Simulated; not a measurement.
# C2, PBE: a self-consistent calculation at fixed positions

Program: an electronic-structure code (development build), plane waves with its own PAW datasets. The system is an isolated atom, molecule or cluster in a periodic box.

## Input

Lengths are in Å, energies in eV and positions fractional. Keys for the starting density, mixing and convergence are left out.

```yaml
crystal:
  lattice:
    - [12.355274, 0.0, 0.0]
    - [0.0, 12.355274, 0.0]
    - [0.0, 0.0, 12.355274]
  atoms:
    - { symbol: C, position: [0.5, 0.5, 0.435330854], spin: 2.0 }
    - { symbol: C, position: [0.5, 0.5, 0.564669146], spin: 2.0 }
kpoints:
  mp_grid: { grid: [1, 1, 1], shift: [0.0, 0.0, 0.0] }
magnetization:
  spin_polarized: true
scf:
  occupations: { method: gaussian, width: 0.1076 }
hamiltonian:
  pseudopotentials: { kind: paw }
  xc: pbe
basis:
  ecutwfc: 420
```

## Result

- Free energy: -491.6979 eV per cell, -245.8490 eV per atom (its zero depends on the PAW datasets)
- Energy extrapolated to zero smearing: -491.6979 eV per cell
- Valence electrons: 8
- k-points at the start of the run: 1 (the crystal's symmetry wasn't imposed)
- Spin: collinear
- Total spin moment of the cell: about 2.0 μB

Electrons near each atom are the smooth valence density's integral over a sphere (radii in Å: C 1.06). The spheres may overlap, only waves up to 11 Å⁻¹ are summed, and the values aren't ionic charges. The spin moments are the program's own, from other spheres that don't overlap.

| Atom | Electrons | Spin moment, μB |
|---|---|---|
| C 1 | 3.24 | 0.42 |
| C 2 | 3.24 | 0.42 |

Long-wave Fourier components of the smooth valence density, as its integral over the cell times exp(-iG·r), in electrons:

| h k l | d, Å | Re | Im |
|---|---|---|---|
| 0 0 1 | 12.355 | -7.01 | 0.00 |
| 0 1 0 | 12.355 | -7.70 | 0.00 |
| 1 0 0 | 12.355 | -7.68 | -0.07 |
| 0 1 1 | 8.736 | 6.76 | 0.00 |
| 0 1 -1 | 8.736 | 6.76 | 0.00 |
| 1 0 1 | 8.736 | 6.74 | 0.05 |
| 1 0 -1 | 8.736 | 6.74 | 0.05 |
| 1 1 0 | 8.736 | 7.40 | 0.07 |
| 1 -1 0 | 8.736 | 7.40 | 0.07 |
| 1 1 1 | 7.133 | -6.50 | -0.04 |
| 1 1 -1 | 7.133 | -6.50 | -0.04 |
| 1 -1 1 | 7.133 | -6.50 | -0.04 |
| 1 -1 -1 | 7.133 | -6.50 | -0.04 |
| 0 0 2 | 6.178 | 4.57 | 0.00 |

This state isn't known to be the ground state.
